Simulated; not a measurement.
# SiS, RPBE: a self-consistent calculation at fixed positions

Program: an electronic-structure code (development build), plane waves with its own PAW datasets. The system is an isolated atom, molecule or cluster in a periodic box.

## Input

Lengths are in Å, energies in eV and positions fractional. Keys for the starting density, mixing and convergence are left out.

```yaml
crystal:
  lattice:
    - [8.672713, 0.0, 0.0]
    - [0.0, 9.569026, 0.0]
    - [0.0, 0.0, 7.84743]
  atoms:
    - { symbol: Si, position: [0.460372276, 0.599611438, 0.486400075], spin: 0.5 }
    - { symbol: S, position: [0.539627724, 0.400388562, 0.513599925], spin: 0.5 }
kpoints:
  mp_grid: { grid: [1, 1, 1], shift: [0.0, 0.0, 0.0] }
magnetization:
  spin_polarized: true
scf:
  occupations: { method: fermi_dirac, width: 0.0208 }
hamiltonian:
  pseudopotentials: { kind: paw }
  xc: rpbe
basis:
  ecutwfc: 420
total_charge: 1
```

## Result

- Free energy: -1536.2352 eV per cell, -768.1176 eV per atom (its zero depends on the PAW datasets)
- Energy extrapolated to zero smearing: -1536.2352 eV per cell
- Valence electrons: 9
- k-points at the start of the run: 1
- Spin: collinear
- Total spin moment of the cell: about 1.0 μB

Electrons near each atom are the smooth valence density's integral over a sphere (radii in Å: Si 1.40, S 1.32). The spheres may overlap, only waves up to 11 Å⁻¹ are summed, and the values aren't ionic charges. The spin moments are the program's own, from other spheres that don't overlap.

| Atom | Electrons | Spin moment, μB |
|---|---|---|
| Si 1 | 2.87 | 0.04 |
| S 2 | 5.04 | 0.38 |

Long-wave Fourier components of the smooth valence density, as its integral over the cell times exp(-iG·r), in electrons:

| h k l | d, Å | Re | Im |
|---|---|---|---|
| 0 1 0 | 9.569 | -6.68 | -1.39 |
| 1 0 0 | 8.673 | -7.86 | 0.53 |
| 0 0 1 | 7.847 | -7.77 | 0.19 |
| 1 1 0 | 6.426 | 6.92 | 0.85 |
| 1 -1 0 | 6.426 | 4.78 | -1.77 |
| 0 1 1 | 6.068 | 6.12 | 1.11 |
| 0 1 -1 | 6.068 | 5.42 | 1.43 |
| 1 0 1 | 5.819 | 6.66 | -0.67 |
| 1 0 -1 | 5.819 | 6.93 | -0.31 |
| 1 1 1 | 4.972 | -6.19 | -0.61 |
| 1 1 -1 | 4.972 | -5.78 | -0.93 |
| 1 -1 1 | 4.972 | -3.73 | 1.75 |
| 1 -1 -1 | 4.972 | -4.53 | 1.47 |
| 0 2 0 | 4.785 | 2.11 | 2.04 |

This state isn't known to be the ground state.
